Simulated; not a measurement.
# Si3O6, r2SCAN: a self-consistent calculation at fixed positions

Program: an electronic-structure code (development build), plane waves with its own PAW datasets. The cell matches entry 7103014 of the Crystallography Open Database, at 0.996 times its volume per atom.

## Input

Lengths are in Å, energies in eV and positions fractional. Keys for the starting density, mixing and convergence are left out.

```yaml
crystal:
  lattice:
    - [4.90537709, 0.0, 0.0]
    - [-2.45268854, 4.24817741, 0.0]
    - [0.0, 0.0, 5.39706336]
  atoms:
    - { symbol: Si, position: [0.4697, 0.0, 0.16667] }
    - { symbol: Si, position: [0.0, 0.4697, 0.83334] }
    - { symbol: Si, position: [0.5303, 0.5303, 0.5] }
    - { symbol: O, position: [0.4133, 0.2672, 0.2855] }
    - { symbol: O, position: [0.7328, 0.1461, 0.95217] }
    - { symbol: O, position: [0.8539, 0.5867, 0.61883] }
    - { symbol: O, position: [0.2672, 0.4133, 0.7145] }
    - { symbol: O, position: [0.1461, 0.7328, 0.04783] }
    - { symbol: O, position: [0.5867, 0.8539, 0.38117] }
kpoints:
  mp_grid: { grid: [4, 4, 4], shift: [0.0, 0.0, 0.0] }
magnetization:
  spin_polarized: false
scf:
  occupations: { method: fermi_dirac }
  lower_state_search: "off"
hamiltonian:
  pseudopotentials: { kind: paw }
  xc: r2scan
basis:
  ecutwfc: 500
```

## Result

- Free energy: -5340.2763 eV per cell, -593.3640 eV per atom (its zero depends on the PAW datasets)
- Energy extrapolated to zero smearing: -5340.2763 eV per cell
- Valence electrons: 48
- k-points at the start of the run: 13
- Spin: not polarised

Electrons near each atom are the smooth valence density's integral over a sphere (radii in Å: Si 1.40, O 0.95). The spheres may overlap, only waves up to 11 Å⁻¹ are summed, and the values aren't ionic charges.

| Atom | Electrons |
|---|---|
| Si 1 | 7.51 |
| Si 2 | 7.51 |
| Si 3 | 7.51 |
| O 4 | 6.04 |
| O 5 | 6.03 |
| O 6 | 6.04 |
| O 7 | 6.04 |
| O 8 | 6.03 |
| O 9 | 6.04 |

Long-wave Fourier components of the smooth valence density, as its integral over the cell times exp(-iG·r), in electrons:

| h k l | d, Å | Re | Im |
|---|---|---|---|
| 1 0 0 | 4.248 | -5.44 | 0.00 |
| 1 -1 0 | 4.248 | -5.44 | 0.00 |
| 0 1 0 | 4.248 | -5.44 | 0.00 |
| 1 0 1 | 3.338 | 3.94 | 6.82 |
| 1 0 -1 | 3.338 | 6.75 | -11.7 |
| 1 -1 1 | 3.338 | -13.5 | 0.00 |
| 1 -1 -1 | 3.338 | -7.88 | 0.00 |
| 0 1 1 | 3.338 | 6.75 | -11.7 |
| 0 1 -1 | 3.338 | 3.94 | 6.82 |
| 1 1 0 | 2.453 | -5.22 | 9.37 |
| 1 -2 0 | 2.453 | -5.22 | 9.37 |
| 2 -1 0 | 2.453 | -5.22 | -9.37 |
| 0 1 2 | 2.278 | 7.82 | 13.5 |
| 0 1 -2 | 2.278 | 0.91 | -1.57 |

This state isn't known to be the ground state.
